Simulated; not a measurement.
# Fe2LuSi2, a composed functional: a self-consistent calculation at fixed positions

Program: an electronic-structure code (development build), plane waves with its own PAW datasets. The cell is a known structure type with other elements put in, then strained and with its atoms displaced. It was generated, and needn't be a real material.

## Input

Lengths are in Å, energies in eV and positions fractional. Keys for the starting density, mixing and convergence are left out.

```yaml
crystal:
  lattice:
    - [0.032493, 3.77696, 0.028783]
    - [3.798469, 0.032493, -0.084109]
    - [2.027114, 1.866525, -5.214151]
  atoms:
    - { symbol: Fe, position: [0.765353, 0.277005, 0.496818], spin: 4.0 }
    - { symbol: Fe, position: [0.353467, 0.761007, 0.465636], spin: -4.0 }
    - { symbol: Lu, position: [0.095124, 0.951887, 0.96121], spin: 0.0 }
    - { symbol: Si, position: [0.430306, 0.399394, 0.254048], spin: 0.0 }
    - { symbol: Si, position: [0.591321, 0.518104, 0.807454], spin: 0.0 }
kpoints:
  mp_grid: { grid: [5, 5, 4], shift: [0, 0, 0] }
magnetization:
  spin_polarized: true
scf:
  occupations: { method: gaussian, width: 0.1627 }
hamiltonian:
  pseudopotentials: { kind: paw }
  xc: { exchange: pbesol, correlation: pbesol, exx: { coeff: 0.108 } }
basis:
  ecutwfc: 420
```

## Result

- Free energy: -24777.2320 eV per cell, -4955.4464 eV per atom (its zero depends on the PAW datasets)
- Energy extrapolated to zero smearing: -24777.2264 eV per cell
- Valence electrons: 65
- k-points at the start of the run: 51
- Spin: collinear
- Total spin moment of the cell: about -4.6 μB

Electrons near each atom are the smooth valence density's integral over a sphere (radii in Å: Fe 1.40, Lu 1.40, Si 1.40). The spheres may overlap, only waves up to 11 Å⁻¹ are summed, and the values aren't ionic charges. The spin moments are the program's own, from other spheres that don't overlap.

| Atom | Electrons | Spin moment, μB |
|---|---|---|
| Fe 1 | 16.10 | -2.28 |
| Fe 2 | 16.09 | -2.30 |
| Lu 3 | 23.09 | 0.00 |
| Si 4 | 4.22 | 0.06 |
| Si 5 | 3.85 | 0.02 |

Long-wave Fourier components of the smooth valence density, as its integral over the cell times exp(-iG·r), in electrons:

| h k l | d, Å | Re | Im |
|---|---|---|---|
| 0 0 1 | 5.182 | -6.14 | 1.72 |
| 0 1 1 | 3.615 | 18.2 | 9.77 |
| 1 0 0 | 3.566 | 6.23 | -7.94 |
| 1 0 1 | 3.530 | 20.0 | -7.15 |
| 0 1 0 | 3.514 | 13.7 | 4.96 |
| 1 1 1 | 2.701 | -2.40 | 6.96 |
| 1 -1 0 | 2.654 | -8.21 | -7.87 |
| 0 1 2 | 2.612 | 7.00 | 10.4 |
| 0 0 2 | 2.591 | 32.4 | 12.7 |
| 1 0 -1 | 2.569 | 17.5 | -15.1 |
| 1 0 2 | 2.530 | 14.3 | -1.83 |
| 0 1 -1 | 2.501 | 14.4 | 1.24 |
| 1 1 2 | 2.415 | 33.2 | -2.09 |
| 1 -1 -1 | 2.403 | 22.8 | -19.9 |

This state isn't known to be the ground state.
